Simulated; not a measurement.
# Cu2Ga2S4, r2SCAN: a self-consistent calculation at fixed positions

Program: an electronic-structure code (development build), plane waves with its own PAW datasets. The cell matches entry 9009928 of the Crystallography Open Database, at 1.003 times its volume per atom.

## Input

Lengths are in Å, energies in eV and positions fractional. Keys for the starting density, mixing and convergence are left out.

```yaml
crystal:
  lattice:
    - [-2.67832288, 2.67832288, 5.24552865]
    - [2.67832288, -2.67832288, 5.24552865]
    - [2.67832288, 2.67832288, -5.24552865]
  atoms:
    - { symbol: Cu, position: [0.0, 0.0, 0.0] }
    - { symbol: Cu, position: [0.75, 0.25, 0.5] }
    - { symbol: Ga, position: [0.5, 0.5, 0.0] }
    - { symbol: Ga, position: [0.25, 0.75, 0.5] }
    - { symbol: S, position: [0.375, 0.397, 0.522] }
    - { symbol: S, position: [0.603, 0.125, 0.978] }
    - { symbol: S, position: [0.875, 0.853, 0.478] }
    - { symbol: S, position: [0.147, 0.625, 0.022] }
kpoints:
  mp_grid: { grid: [4, 4, 5], shift: [0.0, 0.0, 0.0] }
magnetization:
  spin_polarized: false
scf:
  occupations: { method: fermi_dirac }
hamiltonian:
  pseudopotentials: { kind: paw }
  xc: r2scan
basis:
  ecutwfc: 500
```

## Result

- Free energy: -24471.6783 eV per cell, -3058.9598 eV per atom (its zero depends on the PAW datasets)
- Energy extrapolated to zero smearing: -24471.6782 eV per cell
- Valence electrons: 88
- k-points at the start of the run: 27
- Spin: not polarised

Electrons near each atom are the smooth valence density's integral over a sphere (radii in Å: Cu 1.40, Ga 1.40, S 1.32). The spheres may overlap, only waves up to 11 Å⁻¹ are summed, and the values aren't ionic charges.

| Atom | Electrons |
|---|---|
| Cu 1 | 18.62 |
| Cu 2 | 18.62 |
| Ga 3 | 12.54 |
| Ga 4 | 12.54 |
| S 5 | 5.52 |
| S 6 | 5.52 |
| S 7 | 5.52 |
| S 8 | 5.52 |

Long-wave Fourier components of the smooth valence density, as its integral over the cell times exp(-iG·r), in electrons:

| h k l | d, Å | Re | Im |
|---|---|---|---|
| 0 1 0 | 4.771 | 5.19 | -5.19 |
| 0 1 -1 | 4.771 | 5.19 | 5.19 |
| 1 0 0 | 4.771 | 5.19 | 5.19 |
| 1 0 -1 | 4.771 | 5.19 | -5.19 |
| 2 0 -1 | 3.071 | 47.7 | -10.9 |
| 0 2 -1 | 3.071 | 47.7 | -10.9 |
| 1 1 0 | 3.071 | 47.7 | 10.9 |
| 1 1 -2 | 3.071 | 47.7 | 10.9 |
| 2 1 -2 | 2.928 | 6.10 | 6.10 |
| 1 2 -2 | 2.928 | 6.10 | -6.10 |
| 1 2 -1 | 2.928 | 6.10 | 6.10 |
| 2 1 -1 | 2.928 | 6.10 | -6.10 |
| 1 -1 1 | 2.678 | 36.4 | 0.00 |
| 1 -1 -1 | 2.678 | 36.4 | 0.00 |

This state isn't known to be the ground state.
